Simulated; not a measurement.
# BaHBGa, Hartree-Fock: a self-consistent calculation at fixed positions

Program: an electronic-structure code (development build), plane waves with its own PAW datasets. The cell is a known structure type with other elements put in, then strained and with its atoms displaced. It was generated, and needn't be a real material.

## Input

Lengths are in Å, energies in eV and positions fractional. Keys for the starting density, mixing and convergence are left out.

```yaml
crystal:
  lattice:
    - [4.075527, 0.023423, -0.017566]
    - [-2.017479, 3.662099, -0.002153]
    - [-0.021523, -0.015473, 4.93627]
  atoms:
    - { symbol: Ba, position: [0.004754, 0.003428, 0.996847] }
    - { symbol: H, position: [0.666703, 0.32834, 0.871578] }
    - { symbol: B, position: [0.333068, 0.671597, 0.448995] }
    - { symbol: Ga, position: [0.679779, 0.342145, 0.543435] }
kpoints:
  mp_grid: { grid: [3, 3, 2], shift: [0, 0, 0] }
magnetization:
  spin_polarized: false
scf:
  occupations: { method: fermi_dirac }
hamiltonian:
  pseudopotentials: { kind: paw }
  xc: hf
basis:
  ecutwfc: 420
```

## Result

The hybrid ran on the mesh above. Its free energy and density were then corrected to a 5×5×4 mesh, by adding the change that a PBE run showed between the two meshes.

- Free energy: -9792.1872 eV per cell, -2448.0468 eV per atom (its zero depends on the PAW datasets)
- Valence electrons: 27
- k-points at the start of the run: 10
- Spin: not polarised

Electrons near each atom are the smooth valence density's integral over a sphere (radii in Å: Ba 1.40, H 0.66, B 1.15, Ga 1.40). The spheres may overlap, only waves up to 11 Å⁻¹ are summed, and the values aren't ionic charges.

| Atom | Electrons |
|---|---|
| Ba 1 | 7.37 |
| H 2 | 0.76 |
| B 3 | 2.33 |
| Ga 4 | 12.10 |

Long-wave Fourier components of the smooth valence density, as its integral over the cell times exp(-iG·r), in electrons:

| h k l | d, Å | Re | Im |
|---|---|---|---|
| 0 0 1 | 4.936 | -6.00 | 3.01 |
| 0 1 0 | 3.674 | -2.10 | -7.59 |
| 1 0 0 | 3.581 | -1.02 | 7.99 |
| 1 -1 0 | 3.547 | -2.10 | -7.63 |
| 0 1 -1 | 2.956 | 5.47 | 7.06 |
| 0 1 1 | 2.938 | 11.3 | 4.24 |
| 1 0 -1 | 2.913 | 10.2 | -5.40 |
| 1 -1 -1 | 2.887 | 5.14 | 7.12 |
| 1 0 1 | 2.884 | 4.13 | -7.39 |
| 1 -1 1 | 2.874 | 10.8 | 4.57 |
| 0 0 2 | 2.468 | 9.80 | -2.78 |
| 1 1 0 | 2.110 | 9.23 | -1.04 |
| 1 -2 0 | 2.089 | 9.31 | 0.21 |
| 0 1 -2 | 2.054 | 0.46 | -6.58 |

A later search on this cell and these settings reached a state 68 meV per atom lower, so the state above isn't the ground state.
